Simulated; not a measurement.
# Rb2Ag6Se4, r2SCAN: a self-consistent calculation at fixed positions

Program: an electronic-structure code (development build), plane waves with its own PAW datasets. The cell is a known structure type with other elements put in, at an estimated volume. It was generated, and needn't be a real material.

## Input

Lengths are in Å, energies in eV and positions fractional. Keys for the starting density, mixing and convergence are left out.

```yaml
crystal:
  lattice:
    - [0.0, 4.435582, 0.0]
    - [8.360788, -2.217791, 0.0]
    - [3.493133, 0.0, -8.387585]
  atoms:
    - { symbol: Rb, position: [0.1369, 0.2738, 0.9542] }
    - { symbol: Rb, position: [0.8631, 0.7262, 0.0458] }
    - { symbol: Ag, position: [0.5903, 0.1806, 0.3615] }
    - { symbol: Ag, position: [0.4097, 0.8194, 0.6385] }
    - { symbol: Se, position: [0.522, 0.044, 0.7704] }
    - { symbol: Se, position: [0.478, 0.956, 0.2296] }
    - { symbol: Ag, position: [0.0566, 0.1132, 0.6005] }
    - { symbol: Ag, position: [0.9434, 0.8868, 0.3995] }
    - { symbol: Se, position: [0.1945, 0.389, 0.3152] }
    - { symbol: Se, position: [0.8055, 0.611, 0.6848] }
    - { symbol: Ag, position: [0.6891, 0.3782, 0.5585] }
    - { symbol: Ag, position: [0.3109, 0.6218, 0.4415] }
kpoints:
  mp_grid: { grid: [4, 3, 2], shift: [0.5, 0.5, 0.5] }
magnetization:
  spin_polarized: false
scf:
  occupations: { method: fermi_dirac, width: 0.0714 }
  lower_state_search: "off"
hamiltonian:
  pseudopotentials: { kind: paw }
  xc: r2scan
basis:
  ecutwfc: 500
```

## Result

- Free energy: -74098.3937 eV per cell, -6174.8661 eV per atom (its zero depends on the PAW datasets)
- Energy extrapolated to zero smearing: -74098.3937 eV per cell
- Valence electrons: 196
- k-points at the start of the run: 12
- Spin: not polarised

Electrons near each atom are the smooth valence density's integral over a sphere (radii in Å: Rb 1.40, Ag 1.40, Se 1.40). The spheres may overlap, only waves up to 11 Å⁻¹ are summed, and the values aren't ionic charges.

| Atom | Electrons |
|---|---|
| Rb 1 | 7.46 |
| Rb 2 | 7.46 |
| Ag 3 | 18.04 |
| Ag 4 | 18.04 |
| Se 5 | 15.07 |
| Se 6 | 15.07 |
| Ag 7 | 18.07 |
| Ag 8 | 18.07 |
| Se 9 | 15.01 |
| Se 10 | 15.01 |
| Ag 11 | 18.04 |
| Ag 12 | 18.04 |

Long-wave Fourier components of the smooth valence density, as its integral over the cell times exp(-iG·r), in electrons:

| h k l | d, Å | Re | Im |
|---|---|---|---|
| 0 0 1 | 8.388 | -78.5 | 0.00 |
| 0 1 0 | 7.718 | 19.9 | 0.00 |
| 0 1 1 | 7.231 | -4.05 | 0.00 |
| 0 1 -1 | 4.829 | 10.2 | 0.00 |
| 0 1 2 | 4.477 | -9.25 | 0.00 |
| 1 0 0 | 4.263 | -17.9 | 0.00 |
| 1 -1 0 | 4.263 | -17.9 | 0.00 |
| 0 0 2 | 4.194 | -6.77 | 0.00 |
| 0 2 1 | 4.166 | 23.3 | 0.00 |
| 1 0 1 | 3.975 | -10.4 | 0.00 |
| 1 -1 -1 | 3.975 | -10.4 | 0.00 |
| 0 2 0 | 3.859 | 2.16 | 0.00 |
| 1 0 -1 | 3.647 | 18.0 | 0.00 |
| 1 -1 1 | 3.647 | 18.0 | 0.00 |

This state isn't known to be the ground state.
